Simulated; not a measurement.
# Ba4Fe7S12, PBE: a self-consistent calculation at fixed positions

Program: an electronic-structure code (development build), plane waves with its own PAW datasets. The cell is a crystal's, with a point defect. It was generated, and needn't be a real material.

## Input

Lengths are in Å, energies in eV and positions fractional. Keys for the starting density, mixing and convergence are left out.

```yaml
crystal:
  lattice:
    - [4.498311, 5.688485, -0.08254]
    - [4.499081, -5.689087, 0.166611]
    - [-0.10119, 0.234782, -10.877166]
  atoms:
    - { symbol: Ba, position: [0.693986, 0.317656, 0.382918] }
    - { symbol: Ba, position: [0.692762, 0.31116, 0.873442] }
    - { symbol: Ba, position: [0.310911, 0.689652, 0.129307] }
    - { symbol: Ba, position: [0.300116, 0.673958, 0.625007] }
    - { symbol: Fe, position: [0.834153, 0.838945, 0.995563], spin: 4.0 }
    - { symbol: Fe, position: [0.849643, 0.827663, 0.500772], spin: 4.0 }
    - { symbol: Fe, position: [0.140356, 0.14184, 0.250056], spin: 4.0 }
    - { symbol: Fe, position: [0.152265, 0.144708, 0.754465], spin: 4.0 }
    - { symbol: Fe, position: [0.161752, 0.149299, 0.011416], spin: 4.0 }
    - { symbol: Fe, position: [0.149958, 0.156858, 0.500018], spin: 4.0 }
    - { symbol: Fe, position: [0.853813, 0.831905, 0.249508], spin: 4.0 }
    - { symbol: S, position: [0.585461, 0.820193, 0.37518] }
    - { symbol: S, position: [0.583865, 0.830916, 0.881215] }
    - { symbol: S, position: [0.409584, 0.154895, 0.119047] }
    - { symbol: S, position: [0.407215, 0.179943, 0.612615] }
    - { symbol: S, position: [0.84179, 0.582359, 0.13724] }
    - { symbol: S, position: [0.824552, 0.588277, 0.623174] }
    - { symbol: S, position: [0.168319, 0.406563, 0.379468] }
    - { symbol: S, position: [0.166201, 0.410123, 0.867755] }
    - { symbol: S, position: [0.104151, 0.876755, 0.372652] }
    - { symbol: S, position: [0.129247, 0.901087, 0.863233] }
    - { symbol: S, position: [0.882804, 0.099189, 0.1137] }
    - { symbol: S, position: [0.89247, 0.094485, 0.633023] }
kpoints:
  mp_grid: { grid: [3, 3, 2], shift: [0.5, 0.0, 0.5] }
magnetization:
  spin_polarized: true
scf:
  occupations: { method: fermi_dirac }
hamiltonian:
  pseudopotentials: { kind: paw }
  xc: pbe
basis:
  ecutwfc: 420
```

## Result

- Free energy: -66008.9448 eV per cell, -2869.9541 eV per atom (its zero depends on the PAW datasets)
- Energy extrapolated to zero smearing: -66008.7461 eV per cell
- Valence electrons: 224
- k-points at the start of the run: 9
- Spin: collinear

Electrons near each atom are the smooth valence density's integral over a sphere (radii in Å: Ba 1.40, Fe 1.40, S 1.32). The spheres may overlap, only waves up to 11 Å⁻¹ are summed, and the values aren't ionic charges. The spin moments are the program's own, from other spheres that don't overlap.

| Atom | Electrons | Spin moment, μB |
|---|---|---|
| Ba 1 | 7.30 | 0.01 |
| Ba 2 | 7.28 | 0.01 |
| Ba 3 | 7.29 | 0.01 |
| Ba 4 | 7.28 | 0.01 |
| Fe 5 | 15.61 | 2.81 |
| Fe 6 | 15.74 | 2.77 |
| Fe 7 | 15.69 | -2.60 |
| Fe 8 | 15.90 | -2.63 |
| Fe 9 | 15.82 | 2.51 |
| Fe 10 | 15.81 | 2.57 |
| Fe 11 | 15.92 | -2.44 |
| S 12 | 5.32 | 0.00 |
| S 13 | 5.27 | 0.15 |
| S 14 | 5.40 | 0.02 |
| S 15 | 5.37 | 0.02 |
| S 16 | 5.42 | -0.04 |
| S 17 | 5.30 | 0.15 |
| S 18 | 5.38 | 0.00 |
| S 19 | 5.34 | -0.03 |
| S 20 | 5.54 | -0.01 |
| S 21 | 5.41 | 0.01 |
| S 22 | 5.52 | 0.00 |
| S 23 | 5.40 | 0.05 |

Long-wave Fourier components of the smooth valence density, as its integral over the cell times exp(-iG·r), in electrons:

| h k l | d, Å | Re | Im |
|---|---|---|---|
| 0 0 1 | 10.868 | -0.56 | -15.5 |
| 1 0 0 | 7.056 | 57.2 | -12.1 |
| 0 1 0 | 7.053 | 53.6 | -8.41 |
| 0 1 -1 | 6.032 | -8.88 | 6.91 |
| 1 0 1 | 5.952 | 8.79 | -9.62 |
| 1 0 -1 | 5.885 | -13.6 | 9.40 |
| 0 1 1 | 5.807 | 17.1 | -7.93 |
| 1 -1 0 | 5.685 | 85.3 | -4.53 |
| 0 0 2 | 5.434 | 14.2 | -0.59 |
| 1 -1 1 | 5.130 | -2.99 | -11.7 |
| 1 -1 -1 | 4.950 | 0.76 | 15.1 |
| 1 1 0 | 4.498 | -24.1 | -15.0 |
| 0 1 -2 | 4.394 | 2.58 | 9.16 |
| 1 0 2 | 4.331 | -2.98 | 10.6 |

This state isn't known to be the ground state.
